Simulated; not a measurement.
# Nb2Ir6, a composed functional: a self-consistent calculation at fixed positions

Program: an electronic-structure code (development build), plane waves with its own PAW datasets. The cell is a slab in vacuum. It was generated, and needn't be a real material.

## Input

Lengths are in Å, energies in eV and positions fractional. Keys for the starting density, mixing and convergence are left out.

```yaml
crystal:
  lattice:
    - [5.794478, 0.0, 0.0]
    - [-0.094578, -3.841674, 0.0]
    - [0.0, 0.0, 17.785454]
  atoms:
    - { symbol: Nb, position: [0.867958, 0.026485, 0.036062] }
    - { symbol: Nb, position: [0.363822, 0.039989, 0.194909] }
    - { symbol: Ir, position: [0.367598, 0.025329, 0.038547] }
    - { symbol: Ir, position: [0.854607, 0.03382, 0.191989] }
    - { symbol: Ir, position: [0.594702, 0.53113, 0.120019] }
    - { symbol: Ir, position: [0.064994, 0.539781, 0.266048] }
    - { symbol: Ir, position: [0.106328, 0.537877, 0.118463] }
    - { symbol: Ir, position: [0.595559, 0.533699, 0.271544] }
kpoints:
  mp_grid: { grid: [3, 5, 1], shift: [0.5, 0.5, 0.0] }
magnetization:
  spin_polarized: false
scf:
  occupations: { method: fermi_dirac }
  lower_state_search: "off"
hamiltonian:
  pseudopotentials: { kind: paw }
  xc: { exchange: { b88: 0.63, rpbe: 0.37 }, correlation: pbe }
basis:
  ecutwfc: 420
```

## Result

- Free energy: -80914.7576 eV per cell, -10114.3447 eV per atom (its zero depends on the PAW datasets)
- Energy extrapolated to zero smearing: -80914.5883 eV per cell
- Valence electrons: 128
- k-points at the start of the run: 8
- Spin: not polarised

Electrons near each atom are the smooth valence density's integral over a sphere (radii in Å: Nb 1.40, Ir 1.40). The spheres may overlap, only waves up to 11 Å⁻¹ are summed, and the values aren't ionic charges.

| Atom | Electrons |
|---|---|
| Nb 1 | 11.10 |
| Nb 2 | 11.43 |
| Ir 3 | 15.77 |
| Ir 4 | 16.07 |
| Ir 5 | 16.06 |
| Ir 6 | 15.85 |
| Ir 7 | 16.04 |
| Ir 8 | 15.82 |

Long-wave Fourier components of the smooth valence density, as its integral over the cell times exp(-iG·r), in electrons:

| h k l | d, Å | Re | Im |
|---|---|---|---|
| 0 0 1 | 17.785 | 59.4 | -90.4 |
| 0 0 2 | 8.893 | -24.9 | -55.1 |
| 0 0 3 | 5.928 | -11.2 | 0.19 |
| 1 0 0 | 5.793 | -0.16 | 1.96 |
| 1 0 1 | 5.508 | 2.29 | -4.60 |
| 1 0 -1 | 5.508 | -6.17 | -0.85 |
| 1 0 2 | 4.854 | -5.48 | -7.27 |
| 1 0 -2 | 4.854 | -4.06 | -7.20 |
| 0 0 4 | 4.446 | 13.8 | -11.8 |
| 1 0 3 | 4.143 | -9.29 | 0.59 |
| 1 0 -3 | 4.143 | 1.98 | -7.50 |
| 0 1 0 | 3.842 | -6.83 | 2.75 |
| 0 1 1 | 3.755 | 15.6 | 14.0 |
| 0 1 -1 | 3.755 | 7.99 | -17.2 |

This state isn't known to be the ground state.
